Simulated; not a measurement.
# Ca3V2O8, PBE: a self-consistent calculation at fixed positions

Program: an electronic-structure code (development build), plane waves with its own PAW datasets. The cell matches entry 9014364 of the Crystallography Open Database, at 1.000 times its volume per atom.

## Input

Lengths are in Å, energies in eV and positions fractional. Keys for the starting density, mixing and convergence are left out.

```yaml
crystal:
  lattice:
    - [4.83575, 2.71638, 0.0]
    - [4.83575, -2.71638, 0.0]
    - [3.20469, 0.0, -6.30343]
  atoms:
    - { symbol: Ca, position: [0.0, 0.0, 0.0] }
    - { symbol: Ca, position: [0.7997, 0.7997, 0.5998] }
    - { symbol: Ca, position: [0.2003, 0.2003, 0.4002] }
    - { symbol: V, position: [0.5926, 0.5926, 0.218] }
    - { symbol: V, position: [0.4074, 0.4074, 0.782] }
    - { symbol: O, position: [0.734, 0.734, 0.293] }
    - { symbol: O, position: [0.266, 0.266, 0.707] }
    - { symbol: O, position: [0.674, 0.674, 0.958] }
    - { symbol: O, position: [0.326, 0.326, 0.042] }
    - { symbol: O, position: [0.7867, 0.2487, 0.6942] }
    - { symbol: O, position: [0.7513, 0.2133, 0.3058] }
    - { symbol: O, position: [0.2133, 0.7513, 0.3058] }
    - { symbol: O, position: [0.2487, 0.7867, 0.6942] }
kpoints:
  mp_grid: { grid: [4, 4, 3], shift: [0.0, 0.0, 0.0] }
magnetization:
  spin_polarized: false
scf:
  occupations: { method: fermi_dirac }
hamiltonian:
  pseudopotentials: { kind: paw }
  xc: pbe
basis:
  ecutwfc: 420
```

## Result

- Free energy: -15831.5344 eV per cell, -1217.8103 eV per atom (its zero depends on the PAW datasets)
- Energy extrapolated to zero smearing: -15831.5344 eV per cell
- Valence electrons: 104
- k-points at the start of the run: 17
- Spin: not polarised

Electrons near each atom are the smooth valence density's integral over a sphere (radii in Å: Ca 1.40, V 1.40, O 0.95). The spheres may overlap, only waves up to 11 Å⁻¹ are summed, and the values aren't ionic charges.

| Atom | Electrons |
|---|---|
| Ca 1 | 8.44 |
| Ca 2 | 8.48 |
| Ca 3 | 8.48 |
| V 4 | 15.06 |
| V 5 | 15.06 |
| O 6 | 5.76 |
| O 7 | 5.76 |
| O 8 | 5.77 |
| O 9 | 5.77 |
| O 10 | 5.72 |
| O 11 | 5.72 |
| O 12 | 5.72 |
| O 13 | 5.72 |

Long-wave Fourier components of the smooth valence density, as its integral over the cell times exp(-iG·r), in electrons:

| h k l | d, Å | Re | Im |
|---|---|---|---|
| 0 0 1 | 6.303 | -0.53 | 0.00 |
| 1 1 1 | 4.682 | -10.6 | 0.00 |
| 0 1 0 | 4.596 | -8.71 | 0.00 |
| 1 0 0 | 4.596 | -8.71 | 0.00 |
| 1 1 0 | 4.311 | 7.76 | 0.00 |
| 0 1 1 | 4.232 | 5.72 | 0.00 |
| 1 0 1 | 4.232 | 5.72 | 0.00 |
| 1 1 2 | 3.375 | -11.8 | 0.00 |
| 0 1 -1 | 3.349 | -14.6 | 0.00 |
| 1 0 -1 | 3.349 | -14.6 | 0.00 |
| 0 0 2 | 3.152 | -20.4 | 0.00 |
| 1 1 -1 | 2.983 | 20.1 | 0.00 |
| 0 1 2 | 2.953 | 19.4 | 0.00 |
| 1 0 2 | 2.953 | 19.4 | 0.00 |

This state isn't known to be the ground state.
